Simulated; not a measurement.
# Mn2Ge2O6, PBE: a self-consistent calculation at fixed positions

Program: an electronic-structure code (development build), plane waves with its own PAW datasets. The cell is strained, with displaced atoms. It was generated, and needn't be a real material.

## Input

Lengths are in Å, energies in eV and positions fractional. Keys for the starting density, mixing and convergence are left out.

```yaml
crystal:
  lattice:
    - [4.897102, -0.111527, 0.015132]
    - [-2.545137, 4.602186, -0.008441]
    - [-2.466339, 1.570275, 5.034631]
  atoms:
    - { symbol: Mn, position: [0.349959, 0.618355, 0.088454], spin: 4.5 }
    - { symbol: Mn, position: [0.588197, 0.348789, 0.889869], spin: -4.5 }
    - { symbol: Ge, position: [0.133536, 0.812227, 0.468611] }
    - { symbol: Ge, position: [0.860106, 0.182439, 0.501475] }
    - { symbol: O, position: [0.537992, 0.755261, 0.713609] }
    - { symbol: O, position: [0.185396, 0.028964, 0.675659] }
    - { symbol: O, position: [0.961931, 0.42463, 0.730738] }
    - { symbol: O, position: [0.431633, 0.212654, 0.257109] }
    - { symbol: O, position: [0.774717, 0.935247, 0.252083] }
    - { symbol: O, position: [0.99944, 0.553105, 0.251119] }
kpoints:
  mp_grid: { grid: [5, 4, 4], shift: [0.5, 0.5, 0.5] }
magnetization:
  spin_polarized: true
  magnetic_field: 42.01
scf:
  occupations: { method: methfessel_paxton, width: 0.0316 }
hamiltonian:
  pseudopotentials: { kind: paw }
  xc: pbe
basis:
  ecutwfc: 420
```

## Result

- Free energy: -19791.4191 eV per cell, -1979.1419 eV per atom (its zero depends on the PAW datasets)
- Energy extrapolated to zero smearing: -19791.4191 eV per cell
- Valence electrons: 94
- k-points at the start of the run: 40
- Spin: collinear
- Total spin moment of the cell: about 0.0 μB

Electrons near each atom are the smooth valence density's integral over a sphere (radii in Å: Mn 1.40, Ge 1.40, O 0.95). The spheres may overlap, only waves up to 11 Å⁻¹ are summed, and the values aren't ionic charges. The spin moments are the program's own, from other spheres that don't overlap.

| Atom | Electrons | Spin moment, μB |
|---|---|---|
| Mn 1 | 14.12 | 3.95 |
| Mn 2 | 14.10 | -3.92 |
| Ge 3 | 14.05 | 0.00 |
| Ge 4 | 13.85 | 0.00 |
| O 5 | 5.68 | -0.02 |
| O 6 | 5.78 | -0.02 |
| O 7 | 5.70 | -0.02 |
| O 8 | 5.68 | 0.01 |
| O 9 | 5.70 | 0.03 |
| O 10 | 5.76 | 0.02 |

Long-wave Fourier components of the smooth valence density, as its integral over the cell times exp(-iG·r), in electrons:

| h k l | d, Å | Re | Im |
|---|---|---|---|
| 0 0 1 | 5.042 | -7.30 | -1.56 |
| 0 1 0 | 4.351 | -5.37 | -0.89 |
| 1 -1 -1 | 4.210 | 0.83 | -0.23 |
| 1 0 0 | 4.080 | 0.41 | -2.35 |
| 0 1 1 | 3.894 | -13.6 | -2.34 |
| 1 -1 0 | 3.806 | -11.9 | -0.48 |
| 1 0 -1 | 3.685 | -21.2 | 1.38 |
| 0 1 -1 | 2.907 | -27.7 | 0.55 |
| 1 -1 -2 | 2.858 | -26.9 | 3.55 |
| 1 0 1 | 2.827 | -28.5 | -4.65 |
| 1 -2 -1 | 2.628 | 22.7 | -0.51 |
| 1 1 0 | 2.526 | 23.7 | 4.00 |
| 0 0 2 | 2.521 | 0.90 | -1.39 |
| 0 1 2 | 2.518 | 13.5 | 0.28 |

This state isn't known to be the ground state.
